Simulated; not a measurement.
# K2OsO2Cl4, PBE: a self-consistent calculation at fixed positions

Program: an electronic-structure code (development build), plane waves with its own PAW datasets. The cell is a slab in vacuum. It was generated, and needn't be a real material.

## Input

Lengths are in Å, energies in eV and positions fractional. Keys for the starting density, mixing and convergence are left out.

```yaml
crystal:
  lattice:
    - [6.57229, 0.0, 0.0]
    - [-2.894304, 5.890743, 0.0]
    - [0.0, 0.0, 20.97894512]
  atoms:
    - { symbol: K, position: [0.151723, 0.842981, 0.43507287] }
    - { symbol: K, position: [0.451568, 0.516896, 0.56492167] }
    - { symbol: Os, position: [0.785705, 0.163692, 0.50010105] }
    - { symbol: O, position: [0.92302, 0.062914, 0.55282242] }
    - { symbol: O, position: [0.680298, 0.307813, 0.4464363] }
    - { symbol: Cl, position: [0.937875, 0.510258, 0.56431772] }
    - { symbol: Cl, position: [0.475078, 0.043239, 0.56492713] }
    - { symbol: Cl, position: [0.652622, 0.862007, 0.43807701] }
    - { symbol: Cl, position: [0.124113, 0.331503, 0.43811056] }
kpoints:
  mp_grid: { grid: [3, 3, 1], shift: [0.5, 0.5, 0.0] }
magnetization:
  spin_polarized: false
scf:
  occupations: { method: fermi_dirac }
hamiltonian:
  pseudopotentials: { kind: paw }
  xc: pbe
basis:
  ecutwfc: 420
efield:
  axis: 3
  dipole_correction: true
  amplitude: 0.062
```

## Result

- Free energy: -19918.9607 eV per cell, -2213.2179 eV per atom (its zero depends on the PAW datasets)
- Energy extrapolated to zero smearing: -19918.9602 eV per cell
- Valence electrons: 74
- k-points at the start of the run: 5
- Spin: not polarised

Electrons near each atom are the smooth valence density's integral over a sphere (radii in Å: K 1.40, Os 1.40, O 0.95, Cl 1.28). The spheres may overlap, only waves up to 11 Å⁻¹ are summed, and the values aren't ionic charges.

| Atom | Electrons |
|---|---|
| K 1 | 7.79 |
| K 2 | 7.79 |
| Os 3 | 15.92 |
| O 4 | 5.67 |
| O 5 | 5.61 |
| Cl 6 | 6.24 |
| Cl 7 | 6.31 |
| Cl 8 | 6.37 |
| Cl 9 | 6.26 |

Long-wave Fourier components of the smooth valence density, as its integral over the cell times exp(-iG·r), in electrons:

| h k l | d, Å | Re | Im |
|---|---|---|---|
| 0 0 1 | 20.979 | -68.8 | 0.20 |
| 0 0 2 | 10.489 | 54.5 | -0.28 |
| 0 0 3 | 6.993 | -34.7 | 0.20 |
| 1 0 0 | 5.899 | 3.33 | 14.6 |
| 0 1 0 | 5.891 | 7.46 | -13.9 |
| 1 0 1 | 5.678 | -4.24 | -16.9 |
| 1 0 -1 | 5.678 | -2.43 | -12.1 |
| 0 1 1 | 5.671 | -6.17 | 11.3 |
| 0 1 -1 | 5.671 | -8.65 | 16.2 |
| 1 -1 0 | 5.575 | -13.3 | 11.7 |
| 1 -1 1 | 5.388 | 12.5 | -10.7 |
| 1 -1 -1 | 5.388 | 13.0 | -12.2 |
| 0 0 4 | 5.245 | 14.0 | 0.02 |
| 1 0 2 | 5.141 | 4.90 | 18.2 |

This state isn't known to be the ground state.
